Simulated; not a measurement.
# Se4GeHgCu2, r2SCAN: a self-consistent calculation at fixed positions

Program: an electronic-structure code (development build), plane waves with its own PAW datasets. The cell is a known structure type with other elements put in, at an estimated volume. It was generated, and needn't be a real material.

## Input

Lengths are in Å, energies in eV and positions fractional. Keys for the starting density, mixing and convergence are left out.

```yaml
crystal:
  lattice:
    - [0.0, 5.658198, 0.0]
    - [5.658198, 0.0, 0.0]
    - [2.829099, 2.829099, -5.435316]
  atoms:
    - { symbol: Se, position: [0.4, 0.4, 0.7358] }
    - { symbol: Se, position: [0.6, 0.1358, 0.2642] }
    - { symbol: Se, position: [0.8642, 0.8642, 0.7358] }
    - { symbol: Se, position: [0.1358, 0.6, 0.2642] }
    - { symbol: Ge, position: [0.5, 0.5, 0.0] }
    - { symbol: Hg, position: [0.0, 0.0, 0.0] }
    - { symbol: Cu, position: [0.75, 0.25, 0.5] }
    - { symbol: Cu, position: [0.25, 0.75, 0.5] }
kpoints:
  mp_grid: { grid: [4, 4, 4], shift: [0.0, 0.0, 0.0] }
magnetization:
  spin_polarized: false
scf:
  occupations: { method: fermi_dirac, width: 0.048 }
  lower_state_search: "off"
hamiltonian:
  pseudopotentials: { kind: paw }
  xc: r2scan
basis:
  ecutwfc: 500
```

## Result

- Free energy: -53307.8566 eV per cell, -6663.4821 eV per atom (its zero depends on the PAW datasets)
- Energy extrapolated to zero smearing: -53307.8550 eV per cell
- Valence electrons: 136
- k-points at the start of the run: 13
- Spin: not polarised

Electrons near each atom are the smooth valence density's integral over a sphere (radii in Å: Se 1.40, Ge 1.40, Hg 1.40, Cu 1.40). The spheres may overlap, only waves up to 11 Å⁻¹ are summed, and the values aren't ionic charges.

| Atom | Electrons |
|---|---|
| Se 1 | 15.24 |
| Se 2 | 15.24 |
| Se 3 | 15.24 |
| Se 4 | 15.24 |
| Ge 5 | 13.18 |
| Hg 6 | 18.67 |
| Cu 7 | 18.69 |
| Cu 8 | 18.69 |

Long-wave Fourier components of the smooth valence density, as its integral over the cell times exp(-iG·r), in electrons:

| h k l | d, Å | Re | Im |
|---|---|---|---|
| 0 0 1 | 5.435 | -10.5 | 0.00 |
| 0 1 0 | 5.019 | 0.60 | 0.00 |
| 0 1 1 | 5.019 | 0.60 | 0.00 |
| 1 0 0 | 5.019 | 0.60 | 0.00 |
| 1 0 1 | 5.019 | 0.60 | 0.00 |
| 1 1 1 | 4.001 | -5.82 | 0.00 |
| 1 -1 0 | 4.001 | -5.82 | 0.00 |
| 1 1 0 | 3.222 | 53.2 | 44.8 |
| 1 1 2 | 3.222 | 53.2 | -44.8 |
| 1 -1 1 | 3.222 | 53.2 | 44.8 |
| 1 -1 -1 | 3.222 | 53.2 | -44.8 |
| 0 1 2 | 3.051 | 6.99 | 0.00 |
| 0 1 -1 | 3.051 | 6.99 | 0.00 |
| 1 0 2 | 3.051 | 6.99 | 0.00 |

This state isn't known to be the ground state.
